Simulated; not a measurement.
# Mn2Fe2O6, a composed functional +U: a self-consistent calculation at fixed positions

Program: an electronic-structure code (development build), plane waves with its own PAW datasets. The cell is a known structure type with other elements put in, at an estimated volume. It was generated, and needn't be a real material.

## Input

Lengths are in Å, energies in eV and positions fractional. Keys for the starting density, mixing and convergence are left out.

```yaml
crystal:
  lattice:
    - [5.04143875, 0.0, 0.0]
    - [2.52071937, -4.8212422, 0.0]
    - [0.0, 0.0, -5.08663166]
  atoms:
    - { symbol: Mn, position: [0.4267, 0.1466, 0.0] }
    - { symbol: Mn, position: [0.5733, 0.8534, 0.5] }
    - { symbol: Fe, position: [0.0686, 0.8628, 0.989] }
    - { symbol: Fe, position: [0.9314, 0.1372, 0.489] }
    - { symbol: O, position: [0.2333, 0.01, 0.736] }
    - { symbol: O, position: [0.7667, 0.99, 0.236] }
    - { symbol: O, position: [0.7567, 0.01, 0.736] }
    - { symbol: O, position: [0.2433, 0.99, 0.236] }
    - { symbol: O, position: [0.233, 0.534, 0.975] }
    - { symbol: O, position: [0.767, 0.466, 0.475] }
kpoints:
  mp_grid: { grid: [4, 4, 4], shift: [0.0, 0.0, 0.5] }
magnetization:
  spin_polarized: false
scf:
  occupations: { method: fermi_dirac }
  lower_state_search: "off"
hamiltonian:
  pseudopotentials: { kind: paw }
  xc:
    exchange: { pbe: { weight: 1.0, kappa: 0.709, mu: 0.1943 } }
    correlation: lda
  hubbard: { projectors: atomic, sites: [{ species: Mn, l: d, u_eff: 5.55 }] }
basis:
  ecutwfc: 420
```

## Result

- Free energy: -20250.4852 eV per cell, -2025.0485 eV per atom (its zero depends on the PAW datasets)
- Energy extrapolated to zero smearing: -20250.3179 eV per cell
- Valence electrons: 98
- k-points at the start of the run: 14
- Spin: not polarised

Electrons near each atom are the smooth valence density's integral over a sphere (radii in Å: Mn 1.40, Fe 1.40, O 0.95). The spheres may overlap, only waves up to 11 Å⁻¹ are summed, and the values aren't ionic charges.

| Atom | Electrons |
|---|---|
| Mn 1 | 15.28 |
| Mn 2 | 15.28 |
| Fe 3 | 17.84 |
| Fe 4 | 17.84 |
| O 5 | 5.82 |
| O 6 | 5.82 |
| O 7 | 5.82 |
| O 8 | 5.82 |
| O 9 | 5.78 |
| O 10 | 5.78 |

Eigenvalues of the Hubbard occupation matrices (for one spin):

- Mn 1 3d: 0.19 0.25 0.77 0.86 0.97
- Mn 2 3d: 0.19 0.25 0.77 0.86 0.97

Long-wave Fourier components of the smooth valence density, as the integral over the cell of the density times exp(-iG·r), in electrons:

| h k l | d, Å | Re | Im |
|---|---|---|---|
| 0 1 0 | 4.821 | 44.0 | 0.00 |
| 1 0 0 | 4.468 | 4.74 | 0.00 |
| 1 1 0 | 4.468 | 4.74 | 0.00 |
| 0 1 1 | 3.499 | -0.40 | 2.63 |
| 0 1 -1 | 3.499 | 0.40 | 2.63 |
| 1 0 1 | 3.357 | 2.12 | -29.2 |
| 1 0 -1 | 3.357 | -2.12 | -29.2 |
| 1 1 1 | 3.357 | -2.12 | 29.2 |
| 1 1 -1 | 3.357 | 2.12 | 29.2 |
| 1 2 0 | 2.710 | 0.78 | 0.00 |
| 1 -1 0 | 2.710 | 0.78 | 0.00 |
| 0 0 2 | 2.543 | 30.5 | 2.34 |
| 2 1 0 | 2.521 | 30.8 | 0.00 |
| 0 2 0 | 2.411 | 14.0 | 0.00 |

This state isn't known to be the ground state. Spin polarisation was switched off, and a magnetic state may lie much lower.
